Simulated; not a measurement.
# La4Pb2Zn10, r2SCAN: a self-consistent calculation at fixed positions

Program: an electronic-structure code (development build), plane waves with its own PAW datasets. The cell is strained, with displaced atoms. It was generated, and needn't be a real material.

## Input

Lengths are in Å, energies in eV and positions fractional. Keys for the starting density, mixing and convergence are left out.

```yaml
crystal:
  lattice:
    - [4.684906, 0.027383, -0.023506]
    - [2.291843, -8.552276, -0.028509]
    - [0.047333, -0.018255, -9.437762]
  atoms:
    - { symbol: La, position: [0.746028, 0.441844, 0.753983] }
    - { symbol: La, position: [0.197229, 0.581562, 0.272348] }
    - { symbol: La, position: [0.006709, 0.007257, 0.032853] }
    - { symbol: La, position: [0.99734, 0.984278, 0.468696] }
    - { symbol: Pb, position: [0.431656, 0.118409, 0.755215] }
    - { symbol: Pb, position: [0.612719, 0.873382, 0.273875] }
    - { symbol: Zn, position: [0.293535, 0.625579, 0.860647] }
    - { symbol: Zn, position: [0.762943, 0.391446, 0.414775] }
    - { symbol: Zn, position: [0.748051, 0.382441, 0.082651] }
    - { symbol: Zn, position: [0.245497, 0.601573, 0.596678] }
    - { symbol: Zn, position: [0.415321, 0.300552, 0.005184] }
    - { symbol: Zn, position: [0.79513, 0.624214, 0.493365] }
    - { symbol: Zn, position: [0.644258, 0.719955, 0.015062] }
    - { symbol: Zn, position: [0.366969, 0.308818, 0.534843] }
    - { symbol: Zn, position: [0.662971, 0.799419, 0.757119] }
    - { symbol: Zn, position: [0.415641, 0.155487, 0.272792] }
kpoints:
  mp_grid: { grid: [4, 2, 2], shift: [0.0, 0.0, 0.0] }
magnetization:
  spin_polarized: false
scf:
  occupations: { method: gaussian, width: 0.0605 }
  lower_state_search: "off"
hamiltonian:
  pseudopotentials: { kind: paw }
  xc: r2scan
basis:
  ecutwfc: 500
```

## Result

- Free energy: -82158.9971 eV per cell, -5134.9373 eV per atom (its zero depends on the PAW datasets)
- Energy extrapolated to zero smearing: -82158.9901 eV per cell
- Valence electrons: 192
- k-points at the start of the run: 12
- Spin: not polarised

Electrons near each atom are the smooth valence density's integral over a sphere (radii in Å: La 1.40, Pb 1.40, Zn 1.40). The spheres may overlap, only waves up to 11 Å⁻¹ are summed, and the values aren't ionic charges.

| Atom | Electrons |
|---|---|
| La 1 | 8.34 |
| La 2 | 8.21 |
| La 3 | 8.10 |
| La 4 | 8.16 |
| Pb 5 | 12.15 |
| Pb 6 | 12.39 |
| Zn 7 | 11.39 |
| Zn 8 | 11.39 |
| Zn 9 | 11.48 |
| Zn 10 | 11.50 |
| Zn 11 | 11.51 |
| Zn 12 | 11.58 |
| Zn 13 | 11.24 |
| Zn 14 | 11.34 |
| Zn 15 | 11.16 |
| Zn 16 | 11.26 |

Long-wave Fourier components of the smooth valence density, as its integral over the cell times exp(-iG·r), in electrons:

| h k l | d, Å | Re | Im |
|---|---|---|---|
| 0 0 1 | 9.437 | -5.56 | 0.87 |
| 0 1 0 | 8.566 | -22.4 | 1.38 |
| 0 1 1 | 6.355 | -1.34 | -8.93 |
| 0 1 -1 | 6.330 | 17.2 | 9.08 |
| 0 0 2 | 4.719 | 9.80 | 4.42 |
| 1 0 0 | 4.532 | -36.7 | 11.6 |
| 1 1 0 | 4.505 | -17.1 | 8.74 |
| 0 2 0 | 4.283 | -9.35 | -4.80 |
| 0 1 2 | 4.140 | -30.1 | -4.70 |
| 0 1 -2 | 4.126 | -17.8 | -12.8 |
| 1 0 1 | 4.099 | -1.41 | -2.63 |
| 1 1 1 | 4.083 | 3.90 | -4.88 |
| 1 0 -1 | 4.072 | -22.5 | 8.87 |
| 1 1 -1 | 4.049 | 12.4 | -9.19 |

This state isn't known to be the ground state.
